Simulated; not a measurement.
# O4F8, a composed functional: a self-consistent calculation at fixed positions

Program: an electronic-structure code (development build), plane waves with its own PAW datasets. The cell is a known structure type with other elements put in, at an estimated volume, with no exact symmetry. It was generated, and needn't be a real material.

## Input

Lengths are in Å, energies in eV and positions fractional. Keys for the starting density, mixing and convergence are left out.

```yaml
crystal:
  lattice:
    - [-0.06550543, 5.49617891, 0.11928581]
    - [5.30624185, -0.06550543, -0.01230885]
    - [2.62932325, 2.62854887, -3.72489516]
  atoms:
    - { symbol: O, position: [0.350796, 0.110045, 0.794414] }
    - { symbol: O, position: [0.102079, 0.365786, 0.274243] }
    - { symbol: O, position: [0.653226, 0.887407, 0.209446] }
    - { symbol: O, position: [0.899393, 0.658516, 0.697267] }
    - { symbol: F, position: [0.601259, 0.207029, 0.609977] }
    - { symbol: F, position: [0.225874, 0.282509, 0.120731] }
    - { symbol: F, position: [0.296926, 0.206738, 0.582116] }
    - { symbol: F, position: [0.207029, 0.578253, 0.085045] }
    - { symbol: F, position: [0.3797, 0.809739, 0.387302] }
    - { symbol: F, position: [0.820954, 0.353298, 0.890126] }
    - { symbol: F, position: [0.709932, 0.795154, 0.413847] }
    - { symbol: F, position: [0.798625, 0.703872, 0.880122] }
kpoints:
  mp_grid: { grid: [4, 4, 5], shift: [0.0, 0.0, 0.0] }
magnetization:
  spin_polarized: false
scf:
  occupations: { method: fermi_dirac, width: 0.0743 }
  lower_state_search: "off"
hamiltonian:
  pseudopotentials: { kind: paw }
  xc: { exchange: r2scan, correlation: pbe }
basis:
  ecutwfc: 500
```

## Result

- Free energy: -8687.8856 eV per cell, -723.9905 eV per atom (its zero depends on the PAW datasets)
- Energy extrapolated to zero smearing: -8687.8856 eV per cell
- Valence electrons: 80
- k-points at the start of the run: 42
- Spin: not polarised

Electrons near each atom are the smooth valence density's integral over a sphere (radii in Å: O 0.95, F 0.96). The spheres may overlap, only waves up to 11 Å⁻¹ are summed, and the values aren't ionic charges.

| Atom | Electrons |
|---|---|
| O 1 | 7.28 |
| O 2 | 9.00 |
| O 3 | 6.96 |
| O 4 | 7.54 |
| F 5 | 7.46 |
| F 6 | 7.87 |
| F 7 | 7.37 |
| F 8 | 8.47 |
| F 9 | 7.11 |
| F 10 | 6.97 |
| F 11 | 7.42 |
| F 12 | 7.96 |

Long-wave Fourier components of the smooth valence density, as its integral over the cell times exp(-iG·r), in electrons:

| h k l | d, Å | Re | Im |
|---|---|---|---|
| 1 0 0 | 4.538 | -3.30 | -1.11 |
| 1 0 1 | 4.350 | 0.16 | -0.20 |
| 0 1 1 | 4.349 | -3.53 | -1.67 |
| 0 1 0 | 4.333 | -3.13 | -1.95 |
| 1 -1 0 | 3.862 | 1.11 | 0.54 |
| 0 0 1 | 3.776 | -0.76 | 0.28 |
| 1 1 1 | 3.770 | 0.37 | 1.97 |
| 1 -1 -1 | 2.747 | -27.5 | 4.24 |
| 2 0 1 | 2.745 | -25.3 | 2.62 |
| 1 1 0 | 2.706 | -27.5 | 1.55 |
| 1 -1 1 | 2.655 | 24.8 | 1.92 |
| 0 2 1 | 2.652 | 27.8 | -3.72 |
| 1 1 2 | 2.631 | 28.2 | 3.71 |
| 2 -1 0 | 2.371 | 7.06 | 0.67 |

This state isn't known to be the ground state.
